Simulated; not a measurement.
# Fe8P8, r2SCAN: a self-consistent calculation at fixed positions

Program: an electronic-structure code (development build), plane waves with its own PAW datasets. The cell is a slab in vacuum. It was generated, and needn't be a real material.

## Input

Lengths are in Å, energies in eV and positions fractional. Keys for the starting density, mixing and convergence are left out.

```yaml
crystal:
  lattice:
    - [6.847344, 0.0, 0.0]
    - [1.512663, -5.746834, 0.0]
    - [0.0, 0.0, 13.431839]
  atoms:
    - { symbol: Fe, position: [0.18279, 0.955105, 0.030496] }
    - { symbol: Fe, position: [0.975696, 0.749309, 0.226832] }
    - { symbol: Fe, position: [0.615491, 0.332918, 0.135058] }
    - { symbol: Fe, position: [0.402342, 0.099521, 0.300058] }
    - { symbol: Fe, position: [0.135365, 0.328762, 0.145016] }
    - { symbol: Fe, position: [0.967545, 0.104636, 0.331333] }
    - { symbol: Fe, position: [0.745477, 0.912695, 0.044334] }
    - { symbol: Fe, position: [0.583543, 0.671501, 0.236001] }
    - { symbol: P, position: [0.473302, 0.007392, 0.12487] }
    - { symbol: P, position: [0.259573, 0.792215, 0.310765] }
    - { symbol: P, position: [0.926648, 0.109853, 0.162018] }
    - { symbol: P, position: [0.771875, 0.862907, 0.354762] }
    - { symbol: P, position: [0.78917, 0.570875, 0.099708] }
    - { symbol: P, position: [0.638439, 0.330726, 0.283251] }
    - { symbol: P, position: [0.281731, 0.679645, 0.134366] }
    - { symbol: P, position: [0.130318, 0.393567, 0.320345] }
kpoints:
  mp_grid: { grid: [3, 3, 1], shift: [0.5, 0.5, 0.0] }
magnetization:
  spin_polarized: false
scf:
  occupations: { method: fermi_dirac }
  lower_state_search: "off"
hamiltonian:
  pseudopotentials: { kind: paw }
  xc: r2scan
basis:
  ecutwfc: 500
```

## Result

- Free energy: -41950.9331 eV per cell, -2621.9333 eV per atom (its zero depends on the PAW datasets)
- Energy extrapolated to zero smearing: -41950.5809 eV per cell
- Valence electrons: 168
- k-points at the start of the run: 5
- Spin: not polarised

Electrons near each atom are the smooth valence density's integral over a sphere (radii in Å: Fe 1.40, P 1.39). The spheres may overlap, only waves up to 11 Å⁻¹ are summed, and the values aren't ionic charges.

| Atom | Electrons |
|---|---|
| Fe 1 | 15.61 |
| Fe 2 | 16.32 |
| Fe 3 | 16.61 |
| Fe 4 | 15.92 |
| Fe 5 | 15.85 |
| Fe 6 | 16.12 |
| Fe 7 | 15.92 |
| Fe 8 | 16.41 |
| P 9 | 4.91 |
| P 10 | 4.71 |
| P 11 | 5.12 |
| P 12 | 4.56 |
| P 13 | 5.04 |
| P 14 | 5.24 |
| P 15 | 4.83 |
| P 16 | 4.64 |

Long-wave Fourier components of the smooth valence density, as its integral over the cell times exp(-iG·r), in electrons:

| h k l | d, Å | Re | Im |
|---|---|---|---|
| 0 0 1 | 13.432 | 46.7 | -122 |
| 0 0 2 | 6.716 | -39.1 | -32.2 |
| 1 0 0 | 6.622 | 8.77 | 5.48 |
| 1 0 1 | 5.939 | 4.67 | -0.21 |
| 1 0 -1 | 5.939 | -4.01 | 7.09 |
| 0 1 0 | 5.747 | 28.4 | -0.53 |
| 0 1 1 | 5.284 | 2.83 | -3.82 |
| 0 1 -1 | 5.284 | 10.3 | 15.5 |
| 1 1 0 | 5.018 | -1.02 | -4.16 |
| 1 0 2 | 4.715 | 10.4 | 3.27 |
| 1 0 -2 | 4.715 | -2.09 | -5.08 |
| 1 1 1 | 4.701 | -2.75 | 4.80 |
| 1 1 -1 | 4.701 | 3.56 | -1.27 |
| 0 0 3 | 4.477 | 13.6 | -0.62 |

This state isn't known to be the ground state.
